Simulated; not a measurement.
# LuKS2, HSE06: a self-consistent calculation at fixed positions

Program: an electronic-structure code (development build), plane waves with its own PAW datasets. The cell matches entry 2105802 of the Crystallography Open Database, at 1.020 times its volume per atom.

## Input

Lengths are in Å, energies in eV and positions fractional. Keys for the starting density, mixing and convergence are left out.

```yaml
crystal:
  lattice:
    - [3.97489, 0.0, 0.0]
    - [-1.987445, 3.442362, 0.0]
    - [-1.987445, 1.147454, 7.338127]
  atoms:
    - { symbol: Lu, position: [0.5, 0.5, 0.5] }
    - { symbol: K, position: [0.0, 0.0, 0.0] }
    - { symbol: S, position: [0.23369, 0.76631, 0.70107] }
    - { symbol: S, position: [0.76631, 0.23369, 0.29893] }
kpoints:
  mp_grid: { grid: [3, 3, 2], shift: [0, 0, 0] }
magnetization:
  spin_polarized: false
scf:
  occupations: { method: fermi_dirac, width: 0.013 }
hamiltonian:
  pseudopotentials: { kind: paw }
  xc: hse06
basis:
  ecutwfc: 420
```

## Result

The hybrid ran on the mesh above. Its free energy and density were then corrected to a 5×5×3 mesh, by adding the change that a PBE run showed between the two meshes.

- Free energy: -18084.0440 eV per cell, -4521.0110 eV per atom (its zero depends on the PAW datasets)
- Valence electrons: 46
- k-points at the start of the run: 8
- Spin: not polarised

Electrons near each atom are the smooth valence density's integral over a sphere (radii in Å: Lu 1.40, K 1.40, S 1.32). The spheres may overlap, only waves up to 11 Å⁻¹ are summed, and the values aren't ionic charges.

| Atom | Electrons |
|---|---|
| Lu 1 | 22.76 |
| K 2 | 7.86 |
| S 3 | 5.43 |
| S 4 | 5.43 |

Long-wave Fourier components of the smooth valence density, as its integral over the cell times exp(-iG·r), in electrons:

| h k l | d, Å | Re | Im |
|---|---|---|---|
| 0 0 1 | 7.338 | -18.4 | 0.00 |
| 0 0 2 | 3.669 | 18.9 | 0.00 |
| 0 1 0 | 3.401 | -12.0 | 0.00 |
| 1 0 0 | 3.401 | -12.0 | 0.00 |
| 1 -1 -1 | 3.401 | -12.0 | 0.00 |
| 0 1 1 | 3.285 | 17.3 | 0.00 |
| 1 0 -1 | 3.285 | 17.3 | 0.00 |
| 1 -1 0 | 3.285 | 17.3 | 0.00 |
| 0 1 -1 | 2.918 | 26.5 | 0.00 |
| 1 0 1 | 2.918 | 26.5 | 0.00 |
| 1 -1 -2 | 2.918 | 26.5 | 0.00 |
| 0 1 2 | 2.712 | -9.38 | 0.00 |
| 1 0 -2 | 2.712 | -9.38 | 0.00 |
| 1 -1 1 | 2.712 | -9.38 | 0.00 |

This state isn't known to be the ground state.
